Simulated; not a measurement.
# Be3F6, a composed functional: a self-consistent calculation at fixed positions

Program: an electronic-structure code (development build), plane waves with its own PAW datasets. The cell is a known structure type with other elements put in, at an estimated volume, with no exact symmetry. It was generated, and needn't be a real material.

## Input

Lengths are in Å, energies in eV and positions fractional. Keys for the starting density, mixing and convergence are left out.

```yaml
crystal:
  lattice:
    - [2.5349543, 4.31338615, 0.05038821]
    - [-2.39963895, 4.23526166, 0.00477759]
    - [0.05007845, 0.03497077, 5.5015255]
  atoms:
    - { symbol: Be, position: [0.503533, 0.502189, 0.989365] }
    - { symbol: Be, position: [0.527574, 0.989486, 0.321476] }
    - { symbol: Be, position: [0.983185, 0.489127, 0.644038] }
    - { symbol: F, position: [0.188903, 0.212716, 0.501091] }
    - { symbol: F, position: [0.805488, 0.409109, 0.830976] }
    - { symbol: F, position: [0.590296, 0.175547, 0.18] }
    - { symbol: F, position: [0.790265, 0.794226, 0.49903] }
    - { symbol: F, position: [0.189346, 0.600167, 0.85188] }
    - { symbol: F, position: [0.417052, 0.804218, 0.180668] }
kpoints:
  mp_grid: { grid: [4, 4, 3], shift: [0.0, 0.0, 0.0] }
magnetization:
  spin_polarized: false
scf:
  occupations: { method: fermi_dirac, width: 0.114 }
  lower_state_search: "off"
hamiltonian:
  pseudopotentials: { kind: paw }
  xc: { exchange: rpw86, correlation: lyp }
basis:
  ecutwfc: 420
```

## Result

- Free energy: -5194.6881 eV per cell, -577.1876 eV per atom (its zero depends on the PAW datasets)
- Energy extrapolated to zero smearing: -5194.6881 eV per cell
- Valence electrons: 48
- k-points at the start of the run: 26
- Spin: not polarised

Electrons near each atom are the smooth valence density's integral over a sphere (radii in Å: Be 1.31, F 0.96). The spheres may overlap, only waves up to 11 Å⁻¹ are summed, and the values aren't ionic charges.

| Atom | Electrons |
|---|---|
| Be 1 | 3.95 |
| Be 2 | 6.70 |
| Be 3 | 5.75 |
| F 4 | 6.81 |
| F 5 | 6.81 |
| F 6 | 6.84 |
| F 7 | 6.82 |
| F 8 | 6.74 |
| F 9 | 6.80 |

Long-wave Fourier components of the smooth valence density, as its integral over the cell times exp(-iG·r), in electrons:

| h k l | d, Å | Re | Im |
|---|---|---|---|
| 0 0 1 | 5.500 | -0.53 | -0.96 |
| 1 0 0 | 4.331 | -3.08 | 0.76 |
| 1 1 0 | 4.272 | -6.68 | -0.50 |
| 0 1 0 | 4.215 | -2.95 | 0.57 |
| 1 0 1 | 3.440 | -6.38 | 12.7 |
| 1 1 1 | 3.395 | 13.7 | 2.05 |
| 1 0 -1 | 3.367 | -6.10 | -14.1 |
| 0 1 -1 | 3.361 | -7.00 | 13.9 |
| 1 1 -1 | 3.354 | 12.3 | 0.17 |
| 0 1 1 | 3.330 | -6.14 | -12.3 |
| 0 0 2 | 2.750 | -0.50 | 1.39 |
| 2 1 0 | 2.501 | -4.22 | -1.10 |
| 1 -1 0 | 2.466 | -6.37 | 1.28 |
| 1 2 0 | 2.434 | -5.12 | 1.27 |

This state isn't known to be the ground state.
